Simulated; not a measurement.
# BaTiO3, r2SCAN +U with spin-orbit coupling: a self-consistent calculation at fixed positions

Program: an electronic-structure code (development build), plane waves with its own PAW datasets. The cell is strained, with displaced atoms. It was generated, and needn't be a real material.

## Input

Lengths are in Å, energies in eV and positions fractional. Keys for the starting density, mixing and convergence are left out.

```yaml
crystal:
  lattice:
    - [3.869696, -0.002629, -0.002499]
    - [0.008177, 3.846257, 0.005683]
    - [0.0083, 0.016395, 3.87806]
  atoms:
    - { symbol: Ba, position: [0.978074, 0.001385, 0.994461] }
    - { symbol: Ti, position: [0.483404, 0.508774, 0.462979], spin: 1, spin_axis: [0.00214, 0.00423, 0.99999] }
    - { symbol: O, position: [0.48577, 0.521439, 0.018153] }
    - { symbol: O, position: [0.018616, 0.479721, 0.51065] }
    - { symbol: O, position: [0.498216, 0.02512, 0.469027] }
kpoints:
  mp_grid: { grid: [5, 5, 5], shift: [0.5, 0.5, 0.0] }
magnetization:
  noncollinear: true
  spin_orbit: true
scf:
  occupations: { method: fermi_dirac, width: 0.1028 }
hamiltonian:
  pseudopotentials: { kind: paw_fr }
  xc: r2scan
  hubbard:
    projectors: all-electron-ortho-atomic
    sites: [{ species: Ti, l: d, u_eff: 4.39 }]
basis:
  ecutwfc: 500
```

## Result

- Free energy: -10164.8705 eV per cell, -2032.9741 eV per atom (its zero depends on the PAW datasets)
- Energy extrapolated to zero smearing: -10164.8705 eV per cell
- Valence electrons: 40
- k-points at the start of the run: 125
- Spin: spinor wavefunctions, with every site's spin moment under 0.01 μB

Electrons near each atom are the smooth valence density's integral over a sphere (radii in Å: Ba 1.40, Ti 1.40, O 0.95). The spheres may overlap, only waves up to 11 Å⁻¹ are summed, and the values aren't ionic charges.

| Atom | Electrons |
|---|---|
| Ba 1 | 7.54 |
| Ti 2 | 12.60 |
| O 3 | 5.89 |
| O 4 | 5.86 |
| O 5 | 5.87 |

Eigenvalues of the Hubbard occupation matrices (spin and orbital together):

- Ti 2 3d: 0.16 0.16 0.17 0.17 0.18 0.18 0.29 0.29 0.30 0.30

Long-wave Fourier components of the smooth valence density, as its integral over the cell times exp(-iG·r), in electrons:

| h k l | d, Å | Re | Im |
|---|---|---|---|
| 0 0 1 | 3.878 | -8.19 | -3.04 |
| 1 0 0 | 3.870 | -8.47 | -1.32 |
| 0 1 0 | 3.846 | -8.40 | -0.37 |
| 1 0 1 | 2.741 | 4.75 | 4.51 |
| 0 1 1 | 2.739 | 5.19 | 2.45 |
| 1 0 -1 | 2.737 | 5.11 | -2.00 |
| 1 1 0 | 2.730 | 5.14 | 1.11 |
| 1 -1 0 | 2.726 | 5.08 | 2.73 |
| 0 1 -1 | 2.723 | 5.01 | 0.38 |
| 1 1 1 | 2.238 | 6.98 | -1.91 |
| 1 -1 -1 | 2.233 | 6.57 | 1.05 |
| 1 -1 1 | 2.227 | 6.76 | -1.26 |
| 1 1 -1 | 2.227 | 6.66 | 0.46 |
| 0 0 2 | 1.939 | 13.4 | 2.11 |

This state isn't known to be the ground state.
